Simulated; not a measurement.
# La3Ni2N3B2, RPBE: a self-consistent calculation at fixed positions

Program: an electronic-structure code (development build), plane waves with its own PAW datasets. The cell is a crystal's, with a point defect. It was generated, and needn't be a real material.

## Input

Lengths are in Å, energies in eV and positions fractional. Keys for the starting density, mixing and convergence are left out.

```yaml
crystal:
  lattice:
    - [0.008089, 3.739473, -0.004917]
    - [3.724392, 0.008089, 0.006627]
    - [1.847972, 1.887337, -10.321957]
  atoms:
    - { symbol: La, position: [0.370051, 0.364449, 0.261404], spin: 0.0 }
    - { symbol: La, position: [0.627283, 0.627336, 0.740981], spin: 0.0 }
    - { symbol: Ni, position: [0.248034, 0.752207, 0.499923], spin: 2.0 }
    - { symbol: Ni, position: [0.758276, 0.249084, 0.500538], spin: 2.0 }
    - { symbol: "N", position: [0.129757, 0.126393, 0.753044], spin: 0.0 }
    - { symbol: B, position: [0.87103, 0.873181, 0.250529], spin: 0.0 }
    - { symbol: La, position: [0.990471, 0.00576, 0.997515], spin: 0.0 }
    - { symbol: "N", position: [0.503798, 0.498312, 0.997935], spin: 0.0 }
    - { symbol: "N", position: [0.190192, 0.1892, 0.614476], spin: 0.0 }
    - { symbol: B, position: [0.802388, 0.805103, 0.38827], spin: 0.0 }
kpoints:
  mp_grid: { grid: [5, 5, 2], shift: [0.0, 0.0, 0.5] }
magnetization:
  spin_polarized: true
scf:
  occupations: { method: fermi_dirac, width: 0.0528 }
hamiltonian:
  pseudopotentials: { kind: paw }
  xc: rpbe
total_charge: 2
basis:
  ecutwfc: 420
```

## Result

- Free energy: -31968.9876 eV per cell, -3196.8988 eV per atom (its zero depends on the PAW datasets)
- Energy extrapolated to zero smearing: -31968.9634 eV per cell
- Valence electrons: 88
- k-points at the start of the run: 25
- Spin: collinear
- Total spin moment of the cell: about 1.0 μB

Electrons near each atom are the smooth valence density's integral over a sphere (radii in Å: La 1.40, Ni 1.38, N 1.02, B 1.15). The spheres may overlap, only waves up to 11 Å⁻¹ are summed, and the values aren't ionic charges. The spin moments are the program's own, from other spheres that don't overlap.

| Atom | Electrons | Spin moment, μB |
|---|---|---|
| La 1 | 8.27 | 0.01 |
| La 2 | 8.18 | 0.00 |
| Ni 3 | 17.64 | 0.41 |
| Ni 4 | 17.64 | 0.42 |
| N 5 | 5.01 | 0.00 |
| B 6 | 3.17 | 0.01 |
| La 7 | 8.19 | 0.00 |
| N 8 | 4.62 | 0.00 |
| N 9 | 4.90 | 0.04 |
| B 10 | 3.23 | 0.01 |

Long-wave Fourier components of the smooth valence density, as its integral over the cell times exp(-iG·r), in electrons:

| h k l | d, Å | Re | Im |
|---|---|---|---|
| 0 0 1 | 10.323 | -27.1 | 3.59 |
| 0 0 2 | 5.161 | 23.8 | -1.20 |
| 1 0 1 | 3.681 | -0.77 | 3.55 |
| 1 0 0 | 3.678 | 0.81 | -2.81 |
| 0 1 0 | 3.667 | 0.42 | -3.55 |
| 0 1 1 | 3.663 | -0.24 | 2.76 |
| 0 0 3 | 3.441 | -15.4 | 0.09 |
| 1 0 2 | 3.289 | 1.21 | 0.98 |
| 1 0 -1 | 3.282 | -1.07 | -0.17 |
| 0 1 -1 | 3.280 | -0.40 | -0.67 |
| 0 1 2 | 3.271 | 0.18 | 0.52 |
| 1 0 3 | 2.775 | 4.04 | -1.13 |
| 0 1 -2 | 2.771 | 5.52 | 1.65 |
| 1 0 -2 | 2.768 | 6.08 | 2.06 |

This state isn't known to be the ground state.
